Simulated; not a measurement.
# HfF6Rb2, PBE: a self-consistent calculation at fixed positions

Program: an electronic-structure code (development build), plane waves with its own PAW datasets. The cell is strained, with displaced atoms. It was generated, and needn't be a real material.

## Input

Lengths are in Å, energies in eV and positions fractional. Keys for the starting density, mixing and convergence are left out.

```yaml
crystal:
  lattice:
    - [6.214385, 0.00051, -0.016888]
    - [-3.106751, 5.369218, 0.023461]
    - [-0.013257, 0.013611, 4.883359]
  atoms:
    - { symbol: Hf, position: [0.983506, 0.982313, 0.971597] }
    - { symbol: F, position: [0.20532, 0.855929, 0.191714] }
    - { symbol: F, position: [0.181118, 0.338823, 0.185524] }
    - { symbol: F, position: [0.652279, 0.858072, 0.202175] }
    - { symbol: F, position: [0.839286, 0.168646, 0.798537] }
    - { symbol: F, position: [0.313282, 0.129484, 0.798052] }
    - { symbol: F, position: [0.839426, 0.664628, 0.815276] }
    - { symbol: Rb, position: [0.314042, 0.654692, 0.661642] }
    - { symbol: Rb, position: [0.68836, 0.335726, 0.320462] }
kpoints:
  mp_grid: { grid: [4, 4, 4], shift: [0.0, 0.0, 0.0] }
magnetization:
  spin_polarized: false
scf:
  occupations: { method: fermi_dirac }
  lower_state_search: "off"
hamiltonian:
  pseudopotentials: { kind: paw }
  xc: pbe
basis:
  ecutwfc: 420
```

## Result

- Free energy: -27119.1653 eV per cell, -3013.2406 eV per atom (its zero depends on the PAW datasets)
- Energy extrapolated to zero smearing: -27119.1653 eV per cell
- Valence electrons: 86
- k-points at the start of the run: 36
- Spin: not polarised

Electrons near each atom are the smooth valence density's integral over a sphere (radii in Å: Hf 1.40, F 0.96, Rb 1.40). The spheres may overlap, only waves up to 11 Å⁻¹ are summed, and the values aren't ionic charges.

| Atom | Electrons |
|---|---|
| Hf 1 | 24.47 |
| F 2 | 6.69 |
| F 3 | 6.69 |
| F 4 | 6.70 |
| F 5 | 6.74 |
| F 6 | 6.74 |
| F 7 | 6.79 |
| Rb 8 | 7.46 |
| Rb 9 | 7.45 |

Long-wave Fourier components of the smooth valence density, as its integral over the cell times exp(-iG·r), in electrons:

| h k l | d, Å | Re | Im |
|---|---|---|---|
| 1 0 0 | 5.379 | 22.0 | 0.30 |
| 1 -1 0 | 5.378 | 18.4 | 0.59 |
| 0 1 0 | 5.369 | 23.8 | 2.04 |
| 0 0 1 | 4.883 | 28.4 | 3.41 |
| 1 -1 -1 | 3.629 | 19.8 | -5.46 |
| 0 1 1 | 3.623 | 24.1 | 5.11 |
| 1 0 -1 | 3.619 | 24.7 | -5.06 |
| 1 0 1 | 3.612 | 20.8 | 8.11 |
| 0 1 -1 | 3.603 | 22.7 | -1.08 |
| 1 -1 1 | 3.602 | 26.4 | 3.70 |
| 2 -1 0 | 3.107 | 15.3 | 0.26 |
| 1 1 0 | 3.102 | 14.6 | 0.79 |
| 1 -2 0 | 3.102 | 14.2 | -2.03 |
| 2 0 0 | 2.689 | -6.97 | 4.79 |

This state isn't known to be the ground state.
